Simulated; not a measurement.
# C8Sc6CoIr, PBE: a self-consistent calculation at fixed positions

Program: an electronic-structure code (development build), plane waves with its own PAW datasets. The cell is a crystal's, with a point defect. It was generated, and needn't be a real material.

## Input

Lengths are in Å, energies in eV and positions fractional. Keys for the starting density, mixing and convergence are left out.

```yaml
crystal:
  lattice:
    - [5.470607, 0.003031, 0.016031]
    - [2.73199, -6.163899, 0.000481]
    - [1.432636, -0.005845, -5.2766]
  atoms:
    - { symbol: C, position: [0.287582, 0.265065, 0.91922] }
    - { symbol: C, position: [0.448793, 0.261523, 0.088939] }
    - { symbol: C, position: [0.710231, 0.740683, 0.086072] }
    - { symbol: C, position: [0.548879, 0.737624, 0.914977] }
    - { symbol: C, position: [0.042079, 0.749326, 0.402911] }
    - { symbol: C, position: [0.212938, 0.749618, 0.578469] }
    - { symbol: C, position: [0.959413, 0.254127, 0.575882] }
    - { symbol: C, position: [0.785099, 0.260559, 0.424358] }
    - { symbol: Sc, position: [0.188144, 0.622409, 0.992968] }
    - { symbol: Sc, position: [0.806442, 0.37834, 0.001259] }
    - { symbol: Sc, position: [0.302316, 0.385892, 0.49407] }
    - { symbol: Sc, position: [0.697652, 0.609556, 0.512329] }
    - { symbol: Sc, position: [0.757922, 0.006398, 0.761201] }
    - { symbol: Sc, position: [0.226831, 0.007305, 0.237788] }
    - { symbol: Co, position: [0.261238, 0.004434, 0.729469] }
    - { symbol: Ir, position: [0.72859, 0.002094, 0.264538] }
kpoints:
  mp_grid: { grid: [4, 3, 4], shift: [0.5, 0.0, 0.5] }
magnetization:
  spin_polarized: false
scf:
  occupations: { method: fermi_dirac }
  lower_state_search: "off"
hamiltonian:
  pseudopotentials: { kind: paw }
  xc: pbe
basis:
  ecutwfc: 420
```

## Result

- Free energy: -31891.0933 eV per cell, -1993.1933 eV per atom (its zero depends on the PAW datasets)
- Energy extrapolated to zero smearing: -31891.0328 eV per cell
- Valence electrons: 132
- k-points at the start of the run: 24
- Spin: not polarised

Electrons near each atom are the smooth valence density's integral over a sphere (radii in Å: C 1.06, Sc 1.40, Co 1.39, Ir 1.40). The spheres may overlap, only waves up to 11 Å⁻¹ are summed, and the values aren't ionic charges.

| Atom | Electrons |
|---|---|
| C 1 | 4.13 |
| C 2 | 4.23 |
| C 3 | 4.14 |
| C 4 | 4.10 |
| C 5 | 4.12 |
| C 6 | 4.02 |
| C 7 | 4.23 |
| C 8 | 4.25 |
| Sc 9 | 9.97 |
| Sc 10 | 9.94 |
| Sc 11 | 9.96 |
| Sc 12 | 9.98 |
| Sc 13 | 9.99 |
| Sc 14 | 10.03 |
| Co 15 | 17.03 |
| Ir 16 | 16.44 |

Long-wave Fourier components of the smooth valence density, as its integral over the cell times exp(-iG·r), in electrons:

| h k l | d, Å | Re | Im |
|---|---|---|---|
| 0 1 0 | 6.165 | 20.0 | -1.59 |
| 0 0 1 | 5.281 | -2.05 | 1.30 |
| 1 0 0 | 4.860 | -0.50 | -1.36 |
| 1 1 0 | 4.854 | -0.99 | -1.51 |
| 1 1 1 | 4.094 | 15.7 | 1.30 |
| 1 0 1 | 4.093 | 13.5 | 0.36 |
| 0 1 1 | 4.016 | -2.16 | 1.75 |
| 0 1 -1 | 4.006 | -1.18 | -0.87 |
| 1 -1 0 | 3.247 | -0.85 | -2.85 |
| 1 2 0 | 3.242 | -1.49 | -1.99 |
| 1 0 -1 | 3.216 | -13.5 | 0.95 |
| 1 1 -1 | 3.211 | -14.0 | 1.16 |
| 0 2 0 | 3.083 | 19.4 | -1.52 |
| 1 2 1 | 2.985 | -5.75 | 0.48 |

This state isn't known to be the ground state.
